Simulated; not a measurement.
# Ba2CuBrO2, r2SCAN +U: a self-consistent calculation at fixed positions

Program: an electronic-structure code (development build), plane waves with its own PAW datasets. The cell is strained, with displaced atoms. It was generated, and needn't be a real material.

## Input

Lengths are in Å, energies in eV and positions fractional. Keys for the starting density, mixing and convergence are left out.

```yaml
crystal:
  lattice:
    - [4.368752, -0.060791, 0.040389]
    - [-2.237023, 3.863498, -0.035853]
    - [-2.109413, 1.266684, 9.706563]
  atoms:
    - { symbol: Ba, position: [0.711326, 0.22211, 0.215421] }
    - { symbol: Ba, position: [0.293992, 0.781439, 0.748337] }
    - { symbol: Cu, position: [0.485786, 0.492289, 0.519449] }
    - { symbol: Br, position: [0.005584, 0.994961, 0.00085] }
    - { symbol: O, position: [0.469516, 0.597355, 0.320727] }
    - { symbol: O, position: [0.549872, 0.41825, 0.697173] }
kpoints:
  mp_grid: { grid: [5, 5, 2], shift: [0.5, 0.5, 0.5] }
magnetization:
  spin_polarized: true
scf:
  occupations: { method: fermi_dirac }
hamiltonian:
  pseudopotentials: { kind: paw }
  xc: r2scan
  hubbard:
    projectors: all-electron-ortho-atomic
    sites: [{ species: Cu, l: d, u_eff: 2.31 }]
basis:
  ecutwfc: 500
```

## Result

- Free energy: -22497.4765 eV per cell, -3749.5794 eV per atom (its zero depends on the PAW datasets)
- Energy extrapolated to zero smearing: -22497.4765 eV per cell
- Valence electrons: 58
- k-points at the start of the run: 25
- Spin: collinear, with every site's spin moment under 0.01 μB

Electrons near each atom are the smooth valence density's integral over a sphere (radii in Å: Ba 1.40, Cu 1.40, Br 1.40, O 0.95). The spheres may overlap, only waves up to 11 Å⁻¹ are summed, and the values aren't ionic charges.

| Atom | Electrons |
|---|---|
| Ba 1 | 7.35 |
| Ba 2 | 7.39 |
| Cu 3 | 19.12 |
| Br 4 | 6.15 |
| O 5 | 5.60 |
| O 6 | 5.74 |

Eigenvalues of the Hubbard occupation matrices (spin up; spin down):

- Cu 3 3d: 0.85 0.99 0.99 1.00 1.00; 0.85 0.99 0.99 1.00 1.00

Long-wave Fourier components of the smooth valence density, as its integral over the cell times exp(-iG·r), in electrons:

| h k l | d, Å | Re | Im |
|---|---|---|---|
| 0 0 1 | 9.730 | -14.6 | 2.65 |
| 0 0 2 | 4.865 | 1.56 | -5.98 |
| 0 1 0 | 3.803 | -18.8 | -0.21 |
| 1 -1 -1 | 3.797 | -21.6 | -3.23 |
| 1 -1 0 | 3.732 | 17.4 | 0.33 |
| 1 0 0 | 3.725 | -24.2 | -0.92 |
| 0 1 1 | 3.699 | 19.0 | -2.89 |
| 1 0 -1 | 3.622 | 16.2 | 4.36 |
| 0 1 -1 | 3.404 | 25.3 | 1.66 |
| 1 -1 -2 | 3.370 | 26.4 | 2.21 |
| 1 0 1 | 3.352 | 27.7 | -0.05 |
| 0 0 3 | 3.244 | -4.32 | 3.00 |
| 1 -1 1 | 3.239 | -9.03 | 0.55 |
| 0 1 2 | 3.192 | -12.1 | 1.98 |

This state isn't known to be the ground state.
